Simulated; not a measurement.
# CaAu3, r2SCAN: a self-consistent calculation at fixed positions

Program: an electronic-structure code (development build), plane waves with its own PAW datasets. The cell is a known structure type with other elements put in, at an estimated volume. It was generated, and needn't be a real material.

## Input

Lengths are in Å, energies in eV and positions fractional. Keys for the starting density, mixing and convergence are left out.

```yaml
crystal:
  lattice:
    - [2.935148, 0.0, 0.0]
    - [0.0, 5.129146, 0.0]
    - [0.0, 0.0, 4.731576]
  atoms:
    - { symbol: Ca, position: [0.0, 0.0, 0.0] }
    - { symbol: Au, position: [0.5, 0.5, 0.0] }
    - { symbol: Au, position: [0.0, 0.65, 0.5] }
    - { symbol: Au, position: [0.5, 0.17, 0.5] }
kpoints:
  mp_grid: { grid: [6, 4, 4], shift: [0.5, 0.0, 0.5] }
magnetization:
  spin_polarized: false
scf:
  occupations: { method: fermi_dirac, width: 0.0106 }
  lower_state_search: "off"
hamiltonian:
  pseudopotentials: { kind: paw }
  xc: r2scan
basis:
  ecutwfc: 500
```

## Result

- Free energy: -41313.3671 eV per cell, -10328.3418 eV per atom (its zero depends on the PAW datasets)
- Energy extrapolated to zero smearing: -41313.3664 eV per cell
- Valence electrons: 67
- k-points at the start of the run: 18
- Spin: not polarised

Electrons near each atom are the smooth valence density's integral over a sphere (radii in Å: Ca 1.40, Au 1.40). The spheres may overlap, only waves up to 11 Å⁻¹ are summed, and the values aren't ionic charges.

| Atom | Electrons |
|---|---|
| Ca 1 | 8.72 |
| Au 2 | 17.99 |
| Au 3 | 17.89 |
| Au 4 | 17.97 |

Long-wave Fourier components of the smooth valence density, as its integral over the cell times exp(-iG·r), in electrons:

| h k l | d, Å | Re | Im |
|---|---|---|---|
| 0 1 0 | 5.129 | -9.79 | -1.06 |
| 0 0 1 | 4.732 | -7.98 | 0.00 |
| 0 1 1 | 3.478 | -5.58 | 0.85 |
| 0 1 -1 | 3.478 | -5.58 | 0.85 |
| 1 0 0 | 2.935 | -5.94 | 0.00 |
| 0 2 0 | 2.565 | 6.39 | -18.0 |
| 1 1 0 | 2.547 | 4.14 | 16.8 |
| 1 -1 0 | 2.547 | 4.14 | -16.8 |
| 1 0 1 | 2.494 | -4.95 | 0.00 |
| 1 0 -1 | 2.494 | -4.95 | 0.00 |
| 0 0 2 | 2.366 | 31.5 | 0.00 |
| 0 2 1 | 2.255 | 19.8 | 15.2 |
| 0 2 -1 | 2.255 | 19.8 | 15.2 |
| 1 1 1 | 2.243 | 21.7 | -14.2 |

This state isn't known to be the ground state.
